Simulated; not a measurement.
# Pt4Na2, HSE06: a self-consistent calculation at fixed positions

Program: an electronic-structure code (development build), plane waves with its own PAW datasets. The cell is strained, with displaced atoms. It was generated, and needn't be a real material.

## Input

Lengths are in Å, energies in eV and positions fractional. Keys for the starting density, mixing and convergence are left out.

```yaml
crystal:
  lattice:
    - [-0.069057, 3.839906, 3.814084]
    - [3.961692, 0.025002, 3.720025]
    - [3.878911, 3.663066, 0.107783]
  atoms:
    - { symbol: Pt, position: [0.527826, 0.476231, 0.51539] }
    - { symbol: Pt, position: [0.988601, 0.482799, 0.506319] }
    - { symbol: Pt, position: [0.500302, 0.500763, 0.010259] }
    - { symbol: Pt, position: [0.520686, 0.99914, 0.503686] }
    - { symbol: Na, position: [0.12895, 0.117443, 0.15434] }
    - { symbol: Na, position: [0.888614, 0.859718, 0.879173] }
kpoints:
  mp_grid: { grid: [2, 3, 3], shift: [0, 0, 0] }
magnetization:
  spin_polarized: false
scf:
  occupations: { method: fermi_dirac }
hamiltonian:
  pseudopotentials: { kind: paw }
  xc: hse06
basis:
  ecutwfc: 420
```

## Result

The hybrid ran on the mesh above. Its free energy and density were then corrected to a 4×4×4 mesh, by adding the change that a PBE run showed between the two meshes.

- Free energy: -53075.6768 eV per cell, -8845.9461 eV per atom (its zero depends on the PAW datasets)
- Valence electrons: 90
- k-points at the start of the run: 10
- Spin: not polarised

Electrons near each atom are the smooth valence density's integral over a sphere (radii in Å: Pt 1.40, Na 1.40). The spheres may overlap, only waves up to 11 Å⁻¹ are summed, and the values aren't ionic charges.

| Atom | Electrons |
|---|---|
| Pt 1 | 17.09 |
| Pt 2 | 17.04 |
| Pt 3 | 17.12 |
| Pt 4 | 17.08 |
| Na 5 | 8.34 |
| Na 6 | 8.36 |

Long-wave Fourier components of the smooth valence density, as its integral over the cell times exp(-iG·r), in electrons:

| h k l | d, Å | Re | Im |
|---|---|---|---|
| 1 0 0 | 4.518 | -17.1 | 4.77 |
| 1 1 1 | 4.414 | 16.5 | 1.63 |
| 0 1 0 | 4.362 | -17.4 | -2.71 |
| 0 0 1 | 4.241 | -17.9 | 0.28 |
| 0 1 1 | 3.952 | -1.50 | 2.83 |
| 1 0 1 | 3.733 | -1.28 | -4.87 |
| 1 1 0 | 3.709 | 0.38 | -1.11 |
| 1 -1 0 | 2.769 | 12.1 | -3.09 |
| 1 2 1 | 2.712 | -12.3 | -2.60 |
| 2 1 1 | 2.705 | -12.6 | 4.39 |
| 1 0 -1 | 2.698 | 12.5 | -2.88 |
| 1 1 2 | 2.662 | -12.2 | -0.33 |
| 0 1 -1 | 2.562 | 11.7 | 4.94 |
| 1 -1 -1 | 2.393 | 24.3 | 1.42 |

This state isn't known to be the ground state.
